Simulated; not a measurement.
# Ti6Gd6Si6, PBE: a self-consistent calculation at fixed positions

Program: an electronic-structure code (development build), plane waves with its own PAW datasets. The cell is a slab in vacuum. It was generated, and needn't be a real material.

## Input

Lengths are in Å, energies in eV and positions fractional. Keys for the starting density, mixing and convergence are left out.

```yaml
crystal:
  lattice:
    - [4.034487, 0.0, 0.0]
    - [-0.33136, -7.28554, 0.0]
    - [0.0, 0.0, 21.332849]
  atoms:
    - { symbol: Ti, position: [0.722843, 0.035724, 0.13145] }
    - { symbol: Ti, position: [0.673671, 0.020387, 0.31525] }
    - { symbol: Ti, position: [0.657438, 0.01159, 0.508636] }
    - { symbol: Ti, position: [0.207494, 0.002449, 0.040553] }
    - { symbol: Ti, position: [0.236804, 0.025735, 0.22964] }
    - { symbol: Ti, position: [0.204776, 0.003983, 0.422426] }
    - { symbol: Gd, position: [0.236251, 0.658391, 0.144034] }
    - { symbol: Gd, position: [0.167538, 0.660511, 0.323431] }
    - { symbol: Gd, position: [0.164183, 0.693745, 0.50457] }
    - { symbol: Gd, position: [0.680548, 0.333835, 0.049771] }
    - { symbol: Gd, position: [0.660135, 0.362773, 0.233932] }
    - { symbol: Gd, position: [0.67351, 0.379769, 0.417243] }
    - { symbol: Si, position: [0.216734, 0.247642, 0.142868] }
    - { symbol: Si, position: [0.191339, 0.260884, 0.326574] }
    - { symbol: Si, position: [0.084207, 0.266564, 0.508666] }
    - { symbol: Si, position: [0.775216, 0.762771, 0.045002] }
    - { symbol: Si, position: [0.717381, 0.780061, 0.236602] }
    - { symbol: Si, position: [0.682037, 0.775392, 0.415471] }
kpoints:
  mp_grid: { grid: [5, 3, 1], shift: [0.0, 0.5, 0.0] }
magnetization:
  spin_polarized: false
scf:
  occupations: { method: fermi_dirac }
  lower_state_search: "off"
hamiltonian:
  pseudopotentials: { kind: paw }
  xc: pbe
basis:
  ecutwfc: 420
```

## Result

- Free energy: -74767.3114 eV per cell, -4153.7395 eV per atom (its zero depends on the PAW datasets)
- Energy extrapolated to zero smearing: -74764.8324 eV per cell
- Valence electrons: 204
- k-points at the start of the run: 8
- Spin: not polarised

Electrons near each atom are the smooth valence density's integral over a sphere (radii in Å: Ti 1.40, Gd 1.40, Si 1.40). The spheres may overlap, only waves up to 11 Å⁻¹ are summed, and the values aren't ionic charges.

| Atom | Electrons |
|---|---|
| Ti 1 | 11.07 |
| Ti 2 | 11.06 |
| Ti 3 | 10.91 |
| Ti 4 | 10.84 |
| Ti 5 | 11.12 |
| Ti 6 | 11.03 |
| Gd 7 | 15.92 |
| Gd 8 | 15.99 |
| Gd 9 | 15.99 |
| Gd 10 | 15.96 |
| Gd 11 | 16.03 |
| Gd 12 | 15.98 |
| Si 13 | 3.70 |
| Si 14 | 3.54 |
| Si 15 | 3.27 |
| Si 16 | 3.26 |
| Si 17 | 3.60 |
| Si 18 | 3.62 |

Long-wave Fourier components of the smooth valence density, as its integral over the cell times exp(-iG·r), in electrons:

| h k l | d, Å | Re | Im |
|---|---|---|---|
| 0 0 1 | 21.333 | -20.0 | -114 |
| 0 0 2 | 10.666 | 18.3 | -6.23 |
| 0 1 0 | 7.285 | 12.4 | -1.84 |
| 0 0 3 | 7.111 | -18.4 | -28.7 |
| 0 1 1 | 6.895 | -3.84 | -17.7 |
| 0 1 -1 | 6.895 | 4.00 | -11.2 |
| 0 1 2 | 6.016 | 5.32 | -2.90 |
| 0 1 -2 | 6.016 | 7.92 | 5.06 |
| 0 0 4 | 5.333 | 19.5 | -10.4 |
| 0 1 3 | 5.089 | -8.30 | -11.2 |
| 0 1 -3 | 5.089 | 3.44 | -11.1 |
| 0 1 4 | 4.303 | 13.0 | -11.7 |
| 0 1 -4 | 4.303 | 1.75 | -0.74 |
| 0 0 5 | 4.267 | -15.9 | -17.0 |

This state isn't known to be the ground state.
